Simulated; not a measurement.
# Ga2Sb2Li2, a composed functional: a self-consistent calculation at fixed positions

Program: an electronic-structure code (development build), plane waves with its own PAW datasets. The cell is a known structure type with other elements put in, then strained and with its atoms displaced. It was generated, and needn't be a real material.

## Input

Lengths are in Å, energies in eV and positions fractional. Keys for the starting density, mixing and convergence are left out.

```yaml
crystal:
  lattice:
    - [4.375962, -0.050985, 0.048621]
    - [-2.232135, 3.927358, -0.017089]
    - [0.078993, 0.013548, 7.246193]
  atoms:
    - { symbol: Ga, position: [0.325853, 0.684347, 0.058917] }
    - { symbol: Ga, position: [0.676637, 0.323556, 0.560966] }
    - { symbol: Sb, position: [0.325257, 0.66983, 0.447709] }
    - { symbol: Sb, position: [0.672591, 0.355264, 0.940779] }
    - { symbol: Li, position: [0.984312, 0.002763, 0.236004] }
    - { symbol: Li, position: [0.01539, 0.013155, 0.757585] }
kpoints:
  mp_grid: { grid: [3, 3, 2], shift: [0, 0, 0] }
magnetization:
  spin_polarized: false
scf:
  occupations: { method: fermi_dirac, width: 0.0301 }
hamiltonian:
  pseudopotentials: { kind: paw }
  xc:
    exchange: pbe
    correlation: pbe
    exx: { coeff: 0.445, omega: 0.226 }
basis:
  ecutwfc: 420
```

## Result

The hybrid ran on the mesh above. Its free energy and density were then corrected to a 5×5×3 mesh, by adding the change that a PBE run showed between the two meshes.

- Free energy: -20962.4005 eV per cell, -3493.7334 eV per atom (its zero depends on the PAW datasets)
- Valence electrons: 62
- k-points at the start of the run: 10
- Spin: not polarised

Electrons near each atom are the smooth valence density's integral over a sphere (radii in Å: Ga 1.40, Sb 1.40, Li 1.40). The spheres may overlap, only waves up to 11 Å⁻¹ are summed, and the values aren't ionic charges.

| Atom | Electrons |
|---|---|
| Ga 1 | 12.03 |
| Ga 2 | 12.05 |
| Sb 3 | 13.21 |
| Sb 4 | 13.21 |
| Li 5 | 2.56 |
| Li 6 | 2.59 |

Long-wave Fourier components of the smooth valence density, as its integral over the cell times exp(-iG·r), in electrons:

| h k l | d, Å | Re | Im |
|---|---|---|---|
| 0 0 1 | 7.245 | 0.22 | 0.71 |
| 0 1 0 | 3.901 | -16.3 | 0.95 |
| 1 -1 0 | 3.854 | -18.8 | -0.90 |
| 1 0 0 | 3.779 | -14.8 | 0.00 |
| 0 0 2 | 3.622 | 26.1 | -0.57 |
| 0 1 1 | 3.441 | 11.7 | 0.06 |
| 0 1 -1 | 3.429 | -12.6 | 1.81 |
| 1 -1 1 | 3.427 | 13.2 | -1.50 |
| 1 0 1 | 3.380 | -11.8 | 0.06 |
| 1 -1 -1 | 3.378 | -10.2 | -2.15 |
| 1 0 -1 | 3.322 | 11.8 | 0.41 |
| 1 -1 2 | 2.663 | -16.2 | 1.80 |
| 0 1 2 | 2.660 | -15.2 | 0.46 |
| 0 1 -2 | 2.649 | -15.1 | 2.18 |

This state isn't known to be the ground state.
